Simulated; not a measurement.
# In2HgSe4, PBEsol: a self-consistent calculation at fixed positions

Program: an electronic-structure code (development build), plane waves with its own PAW datasets. The cell is a known structure type with other elements put in, at an estimated volume. It was generated, and needn't be a real material.

## Input

Lengths are in Å, energies in eV and positions fractional. Keys for the starting density, mixing and convergence are left out.

```yaml
crystal:
  lattice:
    - [0.0, 5.981262, 0.0]
    - [5.981262, 0.0, 0.0]
    - [2.990631, 2.990631, -5.627081]
  atoms:
    - { symbol: In, position: [0.75, 0.25, 0.5] }
    - { symbol: Hg, position: [0.0, 0.0, 0.0] }
    - { symbol: Se, position: [0.403, 0.413, 0.724] }
    - { symbol: Se, position: [0.587, 0.127, 0.276] }
    - { symbol: Se, position: [0.873, 0.863, 0.724] }
    - { symbol: Se, position: [0.137, 0.597, 0.276] }
    - { symbol: In, position: [0.5, 0.5, 0.0] }
kpoints:
  mp_grid: { grid: [4, 4, 3], shift: [0.0, 0.0, 0.0] }
magnetization:
  spin_polarized: false
scf:
  occupations: { method: fermi_dirac }
  lower_state_search: "off"
hamiltonian:
  pseudopotentials: { kind: paw }
  xc: pbesol
total_charge: -1
basis:
  ecutwfc: 420
```

## Result

- Free energy: -46409.6306 eV per cell, -6629.9472 eV per atom (its zero depends on the PAW datasets)
- Energy extrapolated to zero smearing: -46409.5865 eV per cell
- Valence electrons: 111
- k-points at the start of the run: 26
- Spin: not polarised

Electrons near each atom are the smooth valence density's integral over a sphere (radii in Å: In 1.40, Hg 1.40, Se 1.40). The spheres may overlap, only waves up to 11 Å⁻¹ are summed, and the values aren't ionic charges.

| Atom | Electrons |
|---|---|
| In 1 | 11.74 |
| Hg 2 | 18.62 |
| Se 3 | 15.14 |
| Se 4 | 15.14 |
| Se 5 | 15.14 |
| Se 6 | 15.14 |
| In 7 | 11.75 |

Long-wave Fourier components of the smooth valence density, as its integral over the cell times exp(-iG·r), in electrons:

| h k l | d, Å | Re | Im |
|---|---|---|---|
| 0 0 1 | 5.627 | 8.00 | 0.00 |
| 0 1 0 | 5.282 | 1.91 | -9.15 |
| 0 1 1 | 5.282 | 1.91 | 9.15 |
| 1 0 0 | 5.282 | 1.91 | 9.15 |
| 1 0 1 | 5.282 | 1.91 | -9.15 |
| 1 1 1 | 4.229 | 16.3 | 0.00 |
| 1 -1 0 | 4.229 | 16.3 | 0.00 |
| 1 1 0 | 3.381 | 30.1 | 45.5 |
| 1 1 2 | 3.381 | 30.1 | -45.5 |
| 1 -1 1 | 3.381 | 30.1 | 45.5 |
| 1 -1 -1 | 3.381 | 30.1 | -45.5 |
| 0 1 2 | 3.178 | 10.1 | -8.48 |
| 0 1 -1 | 3.178 | 10.1 | 8.48 |
| 1 0 2 | 3.178 | 10.1 | 8.48 |

This state isn't known to be the ground state.
